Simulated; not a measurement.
# ZnSLi4Au2Tl2, r2SCAN: a self-consistent calculation at fixed positions

Program: an electronic-structure code (development build), plane waves with its own PAW datasets. The cell is a stack of two films. It was generated, and needn't be a real material.

## Input

Lengths are in Å, energies in eV and positions fractional. Keys for the starting density, mixing and convergence are left out.

```yaml
crystal:
  lattice:
    - [4.108172, 0.062624, 0.008837]
    - [2.10832, 3.731116, -0.038411]
    - [0.025325, -0.141725, 12.2079]
  atoms:
    - { symbol: Zn, position: [0.127067, 0.053927, 0.142867] }
    - { symbol: S, position: [0.845013, 0.713612, 0.082048] }
    - { symbol: Li, position: [0.613175, 0.40875, 0.448191] }
    - { symbol: Li, position: [0.871828, 0.825386, 0.831883] }
    - { symbol: Au, position: [0.890261, 0.734445, 0.267467] }
    - { symbol: Au, position: [0.211124, 0.121242, 0.635604] }
    - { symbol: Li, position: [0.939962, 0.746715, 0.549718] }
    - { symbol: Li, position: [0.196593, 0.114283, 0.907061] }
    - { symbol: Tl, position: [0.201304, 0.139864, 0.371021] }
    - { symbol: Tl, position: [0.560617, 0.43116, 0.734895] }
kpoints:
  mp_grid: { grid: [5, 5, 2], shift: [0.5, 0.5, 0.5] }
magnetization:
  spin_polarized: false
scf:
  occupations: { method: fermi_dirac }
  lower_state_search: "off"
hamiltonian:
  pseudopotentials: { kind: paw }
  xc: r2scan
basis:
  ecutwfc: 500
```

## Result

- Free energy: -54296.8870 eV per cell, -5429.6887 eV per atom (its zero depends on the PAW datasets)
- Energy extrapolated to zero smearing: -54296.8491 eV per cell
- Valence electrons: 94
- k-points at the start of the run: 25
- Spin: not polarised

Electrons near each atom are the smooth valence density's integral over a sphere (radii in Å: Zn 1.40, S 1.32, Li 1.40, Au 1.40, Tl 1.40). The spheres may overlap, only waves up to 11 Å⁻¹ are summed, and the values aren't ionic charges.

| Atom | Electrons |
|---|---|
| Zn 1 | 11.20 |
| S 2 | 5.44 |
| Li 3 | 2.94 |
| Li 4 | 2.73 |
| Au 5 | 18.14 |
| Au 6 | 17.99 |
| Li 7 | 2.80 |
| Li 8 | 2.45 |
| Tl 9 | 11.56 |
| Tl 10 | 11.53 |

Long-wave Fourier components of the smooth valence density, as its integral over the cell times exp(-iG·r), in electrons:

| h k l | d, Å | Re | Im |
|---|---|---|---|
| 0 0 1 | 12.205 | -13.3 | -8.94 |
| 0 0 2 | 6.103 | -26.1 | -14.3 |
| 0 0 3 | 4.068 | 12.5 | 1.11 |
| 0 1 0 | 3.698 | 14.9 | -4.13 |
| 1 1 0 | 3.637 | -11.9 | -14.2 |
| 0 1 -1 | 3.562 | -17.7 | 16.0 |
| 1 0 0 | 3.546 | 19.0 | -11.3 |
| 0 1 1 | 3.516 | 15.1 | 2.28 |
| 1 1 -1 | 3.492 | -0.18 | -7.16 |
| 1 1 1 | 3.479 | 10.8 | 17.1 |
| 1 0 1 | 3.419 | 7.68 | -11.9 |
| 1 0 -1 | 3.391 | -3.54 | 27.5 |
| 0 1 -2 | 3.196 | 7.92 | 3.52 |
| 1 1 -2 | 3.134 | 12.7 | -3.14 |

This state isn't known to be the ground state.
